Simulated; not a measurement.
# Te8K8Mn4, a composed functional: a self-consistent calculation at fixed positions

Program: an electronic-structure code (development build), plane waves with its own PAW datasets. The cell is strained, with displaced atoms. It was generated, and needn't be a real material.

## Input

Lengths are in Å, energies in eV and positions fractional. Keys for the starting density, mixing and convergence are left out.

```yaml
crystal:
  lattice:
    - [3.850072, 7.213827, 10.568316]
    - [7.625212, -0.00649, 0.031616]
    - [3.791956, 7.194088, -3.488192]
  atoms:
    - { symbol: Te, position: [0.433654, 0.34321, 0.326422] }
    - { symbol: Te, position: [0.94037, 0.344775, 0.844149] }
    - { symbol: Te, position: [0.053165, 0.664278, 0.183185] }
    - { symbol: Te, position: [0.581069, 0.670355, 0.648276] }
    - { symbol: Te, position: [0.313602, 0.126659, 0.901197] }
    - { symbol: Te, position: [0.805257, 0.077202, 0.464246] }
    - { symbol: Te, position: [0.197779, 0.880183, 0.608012] }
    - { symbol: Te, position: [0.683431, 0.869614, 0.112826] }
    - { symbol: K, position: [0.106476, 0.140194, 0.223514] }
    - { symbol: K, position: [0.586987, 0.144403, 0.722088] }
    - { symbol: K, position: [0.436869, 0.811461, 0.275044] }
    - { symbol: K, position: [0.914867, 0.816546, 0.785283] }
    - { symbol: K, position: [0.166423, 0.477071, 0.518872] }
    - { symbol: K, position: [0.683048, 0.461862, 0.055106] }
    - { symbol: K, position: [0.329782, 0.522399, 0.97598] }
    - { symbol: K, position: [0.825937, 0.536655, 0.428146] }
    - { symbol: Mn, position: [0.125283, 0.970427, 0.882374] }
    - { symbol: Mn, position: [0.632632, 0.013394, 0.375705] }
    - { symbol: Mn, position: [0.391732, 0.001185, 0.614389] }
    - { symbol: Mn, position: [0.883172, 0.022938, 0.124181] }
kpoints:
  mp_grid: { grid: [2, 3, 3], shift: [0.5, 0.0, 0.0] }
magnetization:
  spin_polarized: false
scf:
  occupations: { method: fermi_dirac }
  lower_state_search: "off"
hamiltonian:
  pseudopotentials: { kind: paw }
  xc: { exchange: pbe, correlation: lyp }
basis:
  ecutwfc: 420
```

## Result

- Free energy: -83722.5932 eV per cell, -4186.1297 eV per atom (its zero depends on the PAW datasets)
- Energy extrapolated to zero smearing: -83721.9496 eV per cell
- Valence electrons: 260
- k-points at the start of the run: 9
- Spin: not polarised

Electrons near each atom are the smooth valence density's integral over a sphere (radii in Å: Te 1.40, K 1.40, Mn 1.40). The spheres may overlap, only waves up to 11 Å⁻¹ are summed, and the values aren't ionic charges.

| Atom | Electrons |
|---|---|
| Te 1 | 14.11 |
| Te 2 | 14.09 |
| Te 3 | 14.12 |
| Te 4 | 14.08 |
| Te 5 | 14.09 |
| Te 6 | 14.13 |
| Te 7 | 14.12 |
| Te 8 | 14.13 |
| K 9 | 7.81 |
| K 10 | 7.83 |
| K 11 | 7.83 |
| K 12 | 7.84 |
| K 13 | 7.83 |
| K 14 | 7.83 |
| K 15 | 7.83 |
| K 16 | 7.84 |
| Mn 17 | 13.95 |
| Mn 18 | 13.98 |
| Mn 19 | 13.91 |
| Mn 20 | 13.89 |

Long-wave Fourier components of the smooth valence density, as its integral over the cell times exp(-iG·r), in electrons:

| h k l | d, Å | Re | Im |
|---|---|---|---|
| 1 0 0 | 12.647 | -1.25 | 3.46 |
| 0 0 1 | 7.919 | -3.46 | -2.72 |
| 1 0 1 | 7.202 | 56.0 | -3.10 |
| 0 1 0 | 6.744 | 52.8 | 5.76 |
| 1 1 1 | 6.734 | 51.9 | -5.07 |
| 1 1 0 | 6.550 | -5.73 | 4.58 |
| 0 1 1 | 6.503 | -2.91 | 3.12 |
| 2 0 0 | 6.323 | -3.22 | -2.59 |
| 1 0 -1 | 6.309 | 3.27 | -6.86 |
| 2 1 1 | 5.508 | 6.25 | -2.69 |
| 1 -1 0 | 5.491 | 0.85 | -0.94 |
| 2 0 1 | 5.337 | 0.71 | 0.11 |
| 2 1 0 | 5.189 | 11.1 | -2.46 |
| 1 -1 -1 | 5.147 | -1.44 | 0.78 |

This state isn't known to be the ground state.
